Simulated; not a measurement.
# N2Cr2Cu2, a composed functional: a self-consistent calculation at fixed positions

Program: an electronic-structure code (development build), plane waves with its own PAW datasets. The cell is a known structure type with other elements put in, at an estimated volume. It was generated, and needn't be a real material.

## Input

Lengths are in Å, energies in eV and positions fractional. Keys for the starting density, mixing and convergence are left out.

```yaml
crystal:
  lattice:
    - [2.96206484, 0.0, 0.0]
    - [0.0, 2.96206484, 0.0]
    - [0.0, 0.0, 7.20863445]
  atoms:
    - { symbol: "N", position: [0.0, 0.5, 0.35] }
    - { symbol: "N", position: [0.5, 0.0, 0.65] }
    - { symbol: Cr, position: [0.0, 0.5, 0.669] }
    - { symbol: Cr, position: [0.5, 0.0, 0.331] }
    - { symbol: Cu, position: [0.0, 0.5, 0.088] }
    - { symbol: Cu, position: [0.5, 0.0, 0.912] }
kpoints:
  mp_grid: { grid: [6, 6, 3], shift: [0.5, 0.5, 0.0] }
magnetization:
  spin_polarized: false
scf:
  occupations: { method: fermi_dirac }
  lower_state_search: "off"
hamiltonian:
  pseudopotentials: { kind: paw }
  xc: { exchange: r2scan, correlation: pbe }
basis:
  ecutwfc: 500
```

## Result

- Free energy: -20794.6828 eV per cell, -3465.7805 eV per atom (its zero depends on the PAW datasets)
- Energy extrapolated to zero smearing: -20794.5486 eV per cell
- Valence electrons: 76
- k-points at the start of the run: 12
- Spin: not polarised

Electrons near each atom are the smooth valence density's integral over a sphere (radii in Å: N 1.02, Cr 1.40, Cu 1.40). The spheres may overlap, only waves up to 11 Å⁻¹ are summed, and the values aren't ionic charges.

| Atom | Electrons |
|---|---|
| N 1 | 5.00 |
| N 2 | 5.00 |
| Cr 3 | 13.60 |
| Cr 4 | 13.60 |
| Cu 5 | 19.12 |
| Cu 6 | 19.12 |

Long-wave Fourier components of the smooth valence density, as its integral over the cell times exp(-iG·r), in electrons:

| h k l | d, Å | Re | Im |
|---|---|---|---|
| 0 0 1 | 7.209 | 12.7 | 0.00 |
| 0 0 2 | 3.604 | 0.86 | 0.00 |
| 0 1 1 | 2.740 | 0.00 | 4.37 |
| 0 1 -1 | 2.740 | 0.00 | -4.37 |
| 1 0 1 | 2.740 | 0.00 | -4.37 |
| 1 0 -1 | 2.740 | 0.00 | 4.37 |
| 0 0 3 | 2.403 | 18.6 | 0.00 |
| 0 1 2 | 2.288 | 0.00 | 30.3 |
| 0 1 -2 | 2.288 | 0.00 | -30.3 |
| 1 0 2 | 2.288 | 0.00 | -30.3 |
| 1 0 -2 | 2.288 | 0.00 | 30.3 |
| 1 1 0 | 2.095 | -41.8 | 0.00 |
| 1 -1 0 | 2.095 | -41.8 | 0.00 |
| 1 1 1 | 2.011 | -10.5 | 0.00 |

This state isn't known to be the ground state.
